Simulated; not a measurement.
# IrFLi, PBE with spin-orbit coupling: a self-consistent calculation at fixed positions

Program: an electronic-structure code (development build), plane waves with its own PAW datasets. The cell is a known structure type with other elements put in, at an estimated volume. It was generated, and needn't be a real material.

## Input

Lengths are in Å, energies in eV and positions fractional. Keys for the starting density, mixing and convergence are left out.

```yaml
crystal:
  lattice:
    - [1.989012, 3.445067, 0.0]
    - [-1.989012, 3.445067, 0.0]
    - [0.0, 0.0, 3.747261]
  atoms:
    - { symbol: Ir, position: [0.6667, 0.6666, 0.0], spin: 1, spin_axis: [0.0, 0.0, 1.0] }
    - { symbol: F, position: [0.6667, 0.6666, 0.5] }
    - { symbol: Li, position: [0.0, 0.0, 0.5] }
kpoints:
  mp_grid: { grid: [5, 5, 5], shift: [0.0, 0.0, 0.0] }
magnetization:
  noncollinear: true
  spin_orbit: true
scf:
  occupations: { method: fermi_dirac, width: 0.0758 }
hamiltonian:
  pseudopotentials: { kind: paw_fr }
  xc: pbe
basis:
  ecutwfc: 420
```

## Result

- Free energy: -12977.0409 eV per cell, -4325.6803 eV per atom (its zero depends on the PAW datasets)
- Energy extrapolated to zero smearing: -12977.0159 eV per cell
- Valence electrons: 27
- k-points at the start of the run: 45
- Spin: spinor wavefunctions, with every site's spin moment under 0.01 μB

Electrons near each atom are the smooth valence density's integral over a sphere (radii in Å: Ir 1.40, F 0.96, Li 1.40). The spheres may overlap, only waves up to 11 Å⁻¹ are summed, and the values aren't ionic charges.

| Atom | Electrons |
|---|---|
| Ir 1 | 16.17 |
| F 2 | 6.88 |
| Li 3 | 2.56 |

Long-wave Fourier components of the smooth valence density, as its integral over the cell times exp(-iG·r), in electrons:

| h k l | d, Å | Re | Im |
|---|---|---|---|
| 0 0 1 | 3.747 | 4.36 | 0.00 |
| 0 1 0 | 3.445 | -6.42 | 14.5 |
| 1 0 0 | 3.445 | -6.42 | 14.5 |
| 1 1 0 | 3.445 | -6.42 | -14.5 |
| 0 1 1 | 2.536 | -3.37 | 2.96 |
| 0 1 -1 | 2.536 | -3.37 | 2.96 |
| 1 0 1 | 2.536 | -3.37 | 2.96 |
| 1 0 -1 | 2.536 | -3.37 | 2.96 |
| 1 1 1 | 2.536 | -3.37 | -2.96 |
| 1 1 -1 | 2.536 | -3.37 | -2.96 |
| 1 2 0 | 1.989 | 11.0 | 0.01 |
| 1 -1 0 | 1.989 | 11.0 | -0.01 |
| 2 1 0 | 1.989 | 11.0 | 0.00 |
| 0 0 2 | 1.874 | 10.5 | 0.00 |

This state isn't known to be the ground state.
